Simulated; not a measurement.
# V2Cl2O2, r2SCAN0: a self-consistent calculation at fixed positions

Program: an electronic-structure code (development build), plane waves with its own PAW datasets. The cell matches entry 2106692 of the Crystallography Open Database, at 0.981 times its volume per atom.

## Input

Lengths are in Å, energies in eV and positions fractional. Keys for the starting density, mixing and convergence are left out.

```yaml
crystal:
  lattice:
    - [3.756155, 0.0, 0.0]
    - [0.0, 3.279183, 0.0]
    - [0.0, 0.0, 7.860102]
  atoms:
    - { symbol: V, position: [0.0, 0.5, 0.1148], spin: 2.0 }
    - { symbol: V, position: [0.5, 0.0, 0.8852], spin: 2.0 }
    - { symbol: Cl, position: [0.0, 0.0, 0.3279], spin: 0.0 }
    - { symbol: Cl, position: [0.5, 0.5, 0.6721], spin: 0.0 }
    - { symbol: O, position: [0.0, 0.0, 0.9542], spin: 0.0 }
    - { symbol: O, position: [0.5, 0.5, 0.0458], spin: 0.0 }
kpoints:
  mp_grid: { grid: [3, 3, 1], shift: [0, 0, 0] }
magnetization:
  spin_polarized: true
scf:
  occupations: { method: cold, width: 0.1314 }
hamiltonian:
  pseudopotentials: { kind: paw }
  xc: r2scan0
basis:
  ecutwfc: 500
```

## Result

The hybrid ran on the mesh above. Its free energy and density were then corrected to a 5×6×3 mesh, by adding the change that an r2SCAN run showed between the two meshes.

- Free energy: -9143.1659 eV per cell, -1523.8610 eV per atom (its zero depends on the PAW datasets)
- Valence electrons: 52
- k-points at the start of the run: 4
- Spin: collinear
- Total spin moment of the cell: about 4.0 μB

Electrons near each atom are the smooth valence density's integral over a sphere (radii in Å: V 1.40, Cl 1.28, O 0.95). The spheres may overlap, only waves up to 11 Å⁻¹ are summed, and the values aren't ionic charges. The spin moments are the program's own, from other spheres that don't overlap.

| Atom | Electrons | Spin moment, μB |
|---|---|---|
| V 1 | 12.59 | 1.54 |
| V 2 | 12.59 | 1.54 |
| Cl 3 | 6.33 | 0.00 |
| Cl 4 | 6.33 | 0.00 |
| O 5 | 5.86 | 0.02 |
| O 6 | 5.86 | 0.02 |

Long-wave Fourier components of the smooth valence density, as its integral over the cell times exp(-iG·r), in electrons:

| h k l | d, Å | Re | Im |
|---|---|---|---|
| 0 0 1 | 7.860 | 23.0 | 0.00 |
| 0 0 2 | 3.930 | 5.83 | 0.00 |
| 1 0 1 | 3.389 | 0.00 | -16.2 |
| 1 0 -1 | 3.389 | 0.00 | 16.2 |
| 0 1 1 | 3.026 | 0.00 | 7.04 |
| 0 1 -1 | 3.026 | 0.00 | -7.04 |
| 1 0 2 | 2.715 | 0.00 | -5.72 |
| 1 0 -2 | 2.715 | 0.00 | 5.72 |
| 0 0 3 | 2.620 | 2.64 | 0.00 |
| 0 1 2 | 2.518 | 0.00 | 22.8 |
| 0 1 -2 | 2.518 | 0.00 | -22.8 |
| 1 1 0 | 2.470 | -1.30 | 0.00 |
| 1 -1 0 | 2.470 | -1.30 | 0.00 |
| 1 1 1 | 2.357 | -5.05 | 0.00 |

This state isn't known to be the ground state. A hybrid can settle in a wrong state on a partly filled d or f shell, so these values are doubtful.
